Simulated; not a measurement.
# Fe2F12Rb4K2, r2SCAN: a self-consistent calculation at fixed positions

Program: an electronic-structure code (development build), plane waves with its own PAW datasets. The cell is disordered. It was generated, and needn't be a real material.

## Input

Lengths are in Å, energies in eV and positions fractional. Keys for the starting density, mixing and convergence are left out.

```yaml
crystal:
  lattice:
    - [8.228463, 0.378386, 0.603469]
    - [0.923996, 7.483798, -0.071002]
    - [-0.599593, 0.243613, 6.130773]
  atoms:
    - { symbol: Fe, position: [0.995839, 0.712241, 0.897722] }
    - { symbol: Fe, position: [0.312299, 0.204847, 0.008283] }
    - { symbol: F, position: [0.761386, 0.111548, 0.74449] }
    - { symbol: F, position: [0.179333, 0.911141, 0.842476] }
    - { symbol: F, position: [0.670388, 0.871328, 0.777525] }
    - { symbol: F, position: [0.080614, 0.414574, 0.994713] }
    - { symbol: F, position: [0.642485, 0.808613, 0.466207] }
    - { symbol: F, position: [0.674986, 0.385437, 0.504497] }
    - { symbol: F, position: [0.07484, 0.091376, 0.033995] }
    - { symbol: F, position: [0.154094, 0.34093, 0.755472] }
    - { symbol: F, position: [0.775, 0.942105, 0.565031] }
    - { symbol: F, position: [0.746547, 0.605546, 0.538193] }
    - { symbol: F, position: [0.136499, 0.654054, 0.233811] }
    - { symbol: F, position: [0.54062, 0.436538, 0.290222] }
    - { symbol: Rb, position: [0.42214, 0.791519, 0.126404] }
    - { symbol: Rb, position: [0.303011, 0.608054, 0.62148] }
    - { symbol: Rb, position: [0.749417, 0.43747, 0.929285] }
    - { symbol: Rb, position: [0.465672, 0.133798, 0.539804] }
    - { symbol: K, position: [0.031438, 0.112535, 0.534577] }
    - { symbol: K, position: [0.775963, 0.990463, 0.142962] }
kpoints:
  mp_grid: { grid: [3, 3, 3], shift: [0.5, 0.0, 0.0] }
magnetization:
  spin_polarized: false
scf:
  occupations: { method: fermi_dirac, width: 0.0482 }
  lower_state_search: "off"
hamiltonian:
  pseudopotentials: { kind: paw }
  xc: r2scan
basis:
  ecutwfc: 500
```

## Result

- Free energy: -34865.2141 eV per cell, -1743.2607 eV per atom (its zero depends on the PAW datasets)
- Energy extrapolated to zero smearing: -34865.1180 eV per cell
- Valence electrons: 170
- k-points at the start of the run: 14
- Spin: not polarised

Electrons near each atom are the smooth valence density's integral over a sphere (radii in Å: Fe 1.40, F 0.96, Rb 1.40, K 1.40). The spheres may overlap, only waves up to 11 Å⁻¹ are summed, and the values aren't ionic charges.

| Atom | Electrons |
|---|---|
| Fe 1 | 14.72 |
| Fe 2 | 14.89 |
| F 3 | 6.67 |
| F 4 | 6.70 |
| F 5 | 6.73 |
| F 6 | 6.69 |
| F 7 | 6.66 |
| F 8 | 6.62 |
| F 9 | 6.67 |
| F 10 | 6.73 |
| F 11 | 6.67 |
| F 12 | 6.57 |
| F 13 | 6.65 |
| F 14 | 6.64 |
| Rb 15 | 7.49 |
| Rb 16 | 7.49 |
| Rb 17 | 7.49 |
| Rb 18 | 7.50 |
| K 19 | 7.85 |
| K 20 | 7.86 |

Long-wave Fourier components of the smooth valence density, as its integral over the cell times exp(-iG·r), in electrons:

| h k l | d, Å | Re | Im |
|---|---|---|---|
| 1 0 0 | 8.141 | 9.06 | 4.04 |
| 0 1 0 | 7.433 | 8.58 | 1.70 |
| 0 0 1 | 6.162 | 14.1 | 22.5 |
| 1 1 0 | 6.013 | -11.3 | 12.1 |
| 1 -1 0 | 5.082 | 13.9 | -0.07 |
| 1 0 -1 | 4.975 | 28.5 | -45.1 |
| 1 0 1 | 4.853 | 19.4 | -14.5 |
| 0 1 1 | 4.796 | 2.90 | 2.53 |
| 0 1 -1 | 4.693 | 1.93 | -11.5 |
| 1 1 -1 | 4.306 | -8.85 | 13.2 |
| 1 1 1 | 4.301 | -18.4 | -8.24 |
| 2 0 0 | 4.070 | -19.3 | -24.3 |
| 1 -1 -1 | 3.982 | -2.49 | -12.2 |
| 1 -1 1 | 3.862 | -5.41 | -13.8 |

This state isn't known to be the ground state.
